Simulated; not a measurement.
# NC2Yb2, PBE: a self-consistent calculation at fixed positions

Program: an electronic-structure code (development build), plane waves with its own PAW datasets. The cell is a known structure type with other elements put in, at an estimated volume. It was generated, and needn't be a real material.

## Input

Lengths are in Å, energies in eV and positions fractional. Keys for the starting density, mixing and convergence are left out.

```yaml
crystal:
  lattice:
    - [1.73164184, 2.99929041, 0.0]
    - [-1.73164184, 2.99929041, 0.0]
    - [0.0, 0.0, 6.16687378]
  atoms:
    - { symbol: "N", position: [0.0, 0.0, 0.0] }
    - { symbol: C, position: [0.3333, 0.3334, 0.62] }
    - { symbol: C, position: [0.6667, 0.6666, 0.38] }
    - { symbol: Yb, position: [0.3333, 0.3334, 0.29] }
    - { symbol: Yb, position: [0.6667, 0.6666, 0.71] }
kpoints:
  mp_grid: { grid: [6, 6, 3], shift: [0.0, 0.0, 0.0] }
magnetization:
  spin_polarized: false
scf:
  occupations: { method: fermi_dirac }
  lower_state_search: "off"
hamiltonian:
  pseudopotentials: { kind: paw }
  xc: pbe
basis:
  ecutwfc: 420
```

## Result

- Free energy: -28468.9512 eV per cell, -5693.7902 eV per atom (its zero depends on the PAW datasets)
- Energy extrapolated to zero smearing: -28468.8612 eV per cell
- Valence electrons: 61
- k-points at the start of the run: 34
- Spin: not polarised

Electrons near each atom are the smooth valence density's integral over a sphere (radii in Å: N 1.02, C 1.06, Yb 1.40). The spheres may overlap, only waves up to 11 Å⁻¹ are summed, and the values aren't ionic charges.

| Atom | Electrons |
|---|---|
| N 1 | 4.43 |
| C 2 | 3.97 |
| C 3 | 3.97 |
| Yb 4 | 22.88 |
| Yb 5 | 22.88 |

Long-wave Fourier components of the smooth valence density, as its integral over the cell times exp(-iG·r), in electrons:

| h k l | d, Å | Re | Im |
|---|---|---|---|
| 0 0 1 | 6.167 | -11.3 | 0.00 |
| 0 0 2 | 3.083 | -25.4 | 0.00 |
| 0 1 0 | 2.999 | -15.5 | 0.00 |
| 1 0 0 | 2.999 | -15.5 | 0.00 |
| 1 1 0 | 2.999 | -15.5 | 0.00 |
| 0 1 1 | 2.697 | -14.7 | 0.00 |
| 0 1 -1 | 2.697 | 31.5 | 0.00 |
| 1 0 1 | 2.697 | -14.7 | 0.00 |
| 1 0 -1 | 2.697 | 31.5 | 0.00 |
| 1 1 1 | 2.697 | 31.5 | 0.00 |
| 1 1 -1 | 2.697 | -14.7 | 0.00 |
| 0 1 2 | 2.150 | 21.3 | 0.00 |
| 0 1 -2 | 2.150 | 5.14 | 0.00 |
| 1 0 2 | 2.150 | 21.3 | 0.00 |

This state isn't known to be the ground state.
